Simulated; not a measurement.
# ReO6Sr2Bi, r2SCAN: a self-consistent calculation at fixed positions

Program: an electronic-structure code (development build), plane waves with its own PAW datasets. The cell is a known structure type with other elements put in, then strained and with its atoms displaced. It was generated, and needn't be a real material.

## Input

Lengths are in Å, energies in eV and positions fractional. Keys for the starting density, mixing and convergence are left out.

```yaml
crystal:
  lattice:
    - [0.024553, 5.782189, 0.034594]
    - [5.918601, 0.024553, -0.021527]
    - [2.987023, 2.878549, -4.188186]
  atoms:
    - { symbol: Re, position: [0.54738, 0.494903, 0.973377] }
    - { symbol: O, position: [0.254121, 0.276199, 0.467797] }
    - { symbol: O, position: [0.737545, 0.752988, 0.472562] }
    - { symbol: O, position: [0.228212, 0.281065, 0.972519] }
    - { symbol: O, position: [0.251397, 0.751636, 0.049201] }
    - { symbol: O, position: [0.750989, 0.688172, 0.057834] }
    - { symbol: O, position: [0.736994, 0.244536, 0.961121] }
    - { symbol: Sr, position: [0.739129, 0.214711, 0.512353] }
    - { symbol: Sr, position: [0.269242, 0.742665, 0.470796] }
    - { symbol: Bi, position: [0.976149, 0.997774, 0.030539] }
kpoints:
  mp_grid: { grid: [4, 4, 4], shift: [0.5, 0.0, 0.5] }
magnetization:
  spin_polarized: false
scf:
  occupations: { method: fermi_dirac }
  lower_state_search: "off"
hamiltonian:
  pseudopotentials: { kind: paw }
  xc: r2scan
total_charge: -2
basis:
  ecutwfc: 500
```

## Result

- Free energy: -33789.3111 eV per cell, -3378.9311 eV per atom (its zero depends on the PAW datasets)
- Energy extrapolated to zero smearing: -33789.1992 eV per cell
- Valence electrons: 88
- k-points at the start of the run: 32
- Spin: not polarised

Electrons near each atom are the smooth valence density's integral over a sphere (radii in Å: Re 1.40, O 0.95, Sr 1.40, Bi 1.40). The spheres may overlap, only waves up to 11 Å⁻¹ are summed, and the values aren't ionic charges.

| Atom | Electrons |
|---|---|
| Re 1 | 14.24 |
| O 2 | 5.70 |
| O 3 | 5.91 |
| O 4 | 5.79 |
| O 5 | 5.74 |
| O 6 | 5.79 |
| O 7 | 5.93 |
| Sr 8 | 8.06 |
| Sr 9 | 8.10 |
| Bi 10 | 13.79 |

Long-wave Fourier components of the smooth valence density, as its integral over the cell times exp(-iG·r), in electrons:

| h k l | d, Å | Re | Im |
|---|---|---|---|
| 0 1 1 | 4.853 | 3.90 | -4.00 |
| 0 1 0 | 4.819 | -2.91 | -0.21 |
| 1 0 0 | 4.787 | -1.57 | 4.94 |
| 1 0 1 | 4.734 | -0.22 | 1.01 |
| 0 0 1 | 4.194 | 18.3 | -4.05 |
| 1 1 1 | 4.153 | 18.4 | -2.66 |
| 1 -1 0 | 4.118 | 17.9 | 0.62 |
| 0 2 1 | 2.959 | 16.1 | 2.77 |
| 1 -1 -1 | 2.959 | 14.5 | -2.74 |
| 1 1 0 | 2.956 | 15.5 | -0.38 |
| 1 1 2 | 2.946 | 14.7 | -1.74 |
| 1 -1 1 | 2.919 | 14.4 | -6.15 |
| 2 0 1 | 2.891 | 15.7 | -1.00 |
| 0 1 2 | 2.535 | 4.40 | -5.62 |

This state isn't known to be the ground state.
